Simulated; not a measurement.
# Pt4Sr2, a composed functional: a self-consistent calculation at fixed positions

Program: an electronic-structure code (development build), plane waves with its own PAW datasets. The cell is a known structure type with other elements put in, at an estimated volume. It was generated, and needn't be a real material.

## Input

Lengths are in Å, energies in eV and positions fractional. Keys for the starting density, mixing and convergence are left out.

```yaml
crystal:
  lattice:
    - [0.0, 3.986159, 3.986159]
    - [3.986159, 0.0, 3.986159]
    - [3.986159, 3.986159, 0.0]
  atoms:
    - { symbol: Pt, position: [0.5, 0.5, 0.5] }
    - { symbol: Pt, position: [0.0, 0.5, 0.5] }
    - { symbol: Pt, position: [0.5, 0.5, 0.0] }
    - { symbol: Pt, position: [0.5, 0.0, 0.5] }
    - { symbol: Sr, position: [0.125, 0.125, 0.125] }
    - { symbol: Sr, position: [0.875, 0.875, 0.875] }
kpoints:
  mp_grid: { grid: [2, 2, 2], shift: [0, 0, 0] }
magnetization:
  spin_polarized: false
scf:
  occupations: { method: fermi_dirac }
hamiltonian:
  pseudopotentials: { kind: paw }
  xc:
    exchange: pbe
    correlation: pbe
    exx: { coeff: 0.47, omega: 0.29 }
basis:
  ecutwfc: 420
```

## Result

The hybrid ran on the mesh above. Its free energy and density were then corrected to a 4×4×4 mesh, by adding the change that a PBE run showed between the two meshes.

- Free energy: -57212.5824 eV per cell, -9535.4304 eV per atom (its zero depends on the PAW datasets)
- Valence electrons: 92
- k-points at the start of the run: 3
- Spin: not polarised

Electrons near each atom are the smooth valence density's integral over a sphere (radii in Å: Pt 1.40, Sr 1.40). The spheres may overlap, only waves up to 11 Å⁻¹ are summed, and the values aren't ionic charges.

| Atom | Electrons |
|---|---|
| Pt 1 | 17.03 |
| Pt 2 | 17.03 |
| Pt 3 | 17.03 |
| Pt 4 | 17.03 |
| Sr 5 | 8.04 |
| Sr 6 | 8.04 |

Long-wave Fourier components of the smooth valence density, as its integral over the cell times exp(-iG·r), in electrons:

| h k l | d, Å | Re | Im |
|---|---|---|---|
| 0 0 1 | 4.603 | -19.4 | 0.00 |
| 0 1 0 | 4.603 | -19.4 | 0.00 |
| 1 0 0 | 4.603 | -19.4 | 0.00 |
| 1 1 1 | 4.603 | 19.4 | 0.00 |
| 0 1 -1 | 2.819 | 8.36 | 0.00 |
| 1 0 -1 | 2.819 | 8.36 | 0.00 |
| 1 1 2 | 2.819 | -8.36 | 0.00 |
| 1 2 1 | 2.819 | -8.36 | 0.00 |
| 1 -1 0 | 2.819 | 8.36 | 0.00 |
| 2 1 1 | 2.819 | -8.36 | 0.00 |
| 0 1 2 | 2.404 | -21.9 | 0.00 |
| 0 2 1 | 2.404 | -21.9 | 0.00 |
| 1 0 2 | 2.404 | -21.9 | 0.00 |
| 1 1 -1 | 2.404 | 21.9 | 0.00 |

This state isn't known to be the ground state.
